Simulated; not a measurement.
# Ce2B6Re2, PBE: a self-consistent calculation at fixed positions

Program: an electronic-structure code (development build), plane waves with its own PAW datasets. The cell is a known structure type with other elements put in, then strained and with its atoms displaced. It was generated, and needn't be a real material.

## Input

Lengths are in Å, energies in eV and positions fractional. Keys for the starting density, mixing and convergence are left out.

```yaml
crystal:
  lattice:
    - [5.224944, -0.010774, 0.040418]
    - [-2.621802, 4.440693, 0.022979]
    - [0.040514, 0.049988, 5.200681]
  atoms:
    - { symbol: Ce, position: [0.325772, 0.664866, 0.260961] }
    - { symbol: Ce, position: [0.657567, 0.320523, 0.74577] }
    - { symbol: B, position: [0.767673, 0.543501, 0.253629] }
    - { symbol: B, position: [0.213461, 0.761878, 0.733408] }
    - { symbol: B, position: [0.443441, 0.224441, 0.243717] }
    - { symbol: B, position: [0.228585, 0.454864, 0.755016] }
    - { symbol: B, position: [0.780904, 0.232921, 0.261345] }
    - { symbol: B, position: [0.550566, 0.779016, 0.73102] }
    - { symbol: Re, position: [0.995526, 0.002387, 0.998708] }
    - { symbol: Re, position: [0.996204, 0.995069, 0.486857] }
kpoints:
  mp_grid: { grid: [4, 4, 4], shift: [0.5, 0.5, 0.0] }
magnetization:
  spin_polarized: false
scf:
  occupations: { method: fermi_dirac }
  lower_state_search: "off"
hamiltonian:
  pseudopotentials: { kind: paw }
  xc: pbe
basis:
  ecutwfc: 420
```

## Result

- Free energy: -35826.7338 eV per cell, -3582.6734 eV per atom (its zero depends on the PAW datasets)
- Energy extrapolated to zero smearing: -35826.6373 eV per cell
- Valence electrons: 72
- k-points at the start of the run: 32
- Spin: not polarised

Electrons near each atom are the smooth valence density's integral over a sphere (radii in Å: Ce 1.40, B 1.15, Re 1.40). The spheres may overlap, only waves up to 11 Å⁻¹ are summed, and the values aren't ionic charges.

| Atom | Electrons |
|---|---|
| Ce 1 | 9.57 |
| Ce 2 | 9.55 |
| B 3 | 3.32 |
| B 4 | 3.26 |
| B 5 | 3.23 |
| B 6 | 3.30 |
| B 7 | 3.25 |
| B 8 | 3.24 |
| Re 9 | 13.76 |
| Re 10 | 13.84 |

Long-wave Fourier components of the smooth valence density, as its integral over the cell times exp(-iG·r), in electrons:

| h k l | d, Å | Re | Im |
|---|---|---|---|
| 0 0 1 | 5.199 | -1.37 | -0.91 |
| 1 -1 0 | 4.510 | 11.8 | 0.38 |
| 1 0 0 | 4.493 | 12.2 | 0.12 |
| 0 1 0 | 4.435 | 12.3 | -0.17 |
| 1 0 1 | 3.439 | -3.79 | -1.02 |
| 1 -1 1 | 3.413 | 4.46 | -0.66 |
| 0 1 1 | 3.407 | 4.39 | -1.26 |
| 1 -1 -1 | 3.401 | -3.24 | 0.88 |
| 1 0 -1 | 3.361 | 4.36 | 1.24 |
| 0 1 -1 | 3.342 | -3.80 | -0.71 |
| 2 -1 0 | 2.612 | 20.6 | 0.98 |
| 0 0 2 | 2.600 | 0.32 | 1.24 |
| 1 -2 0 | 2.578 | 20.6 | -0.01 |
| 1 1 0 | 2.568 | 20.2 | 1.14 |

This state isn't known to be the ground state.
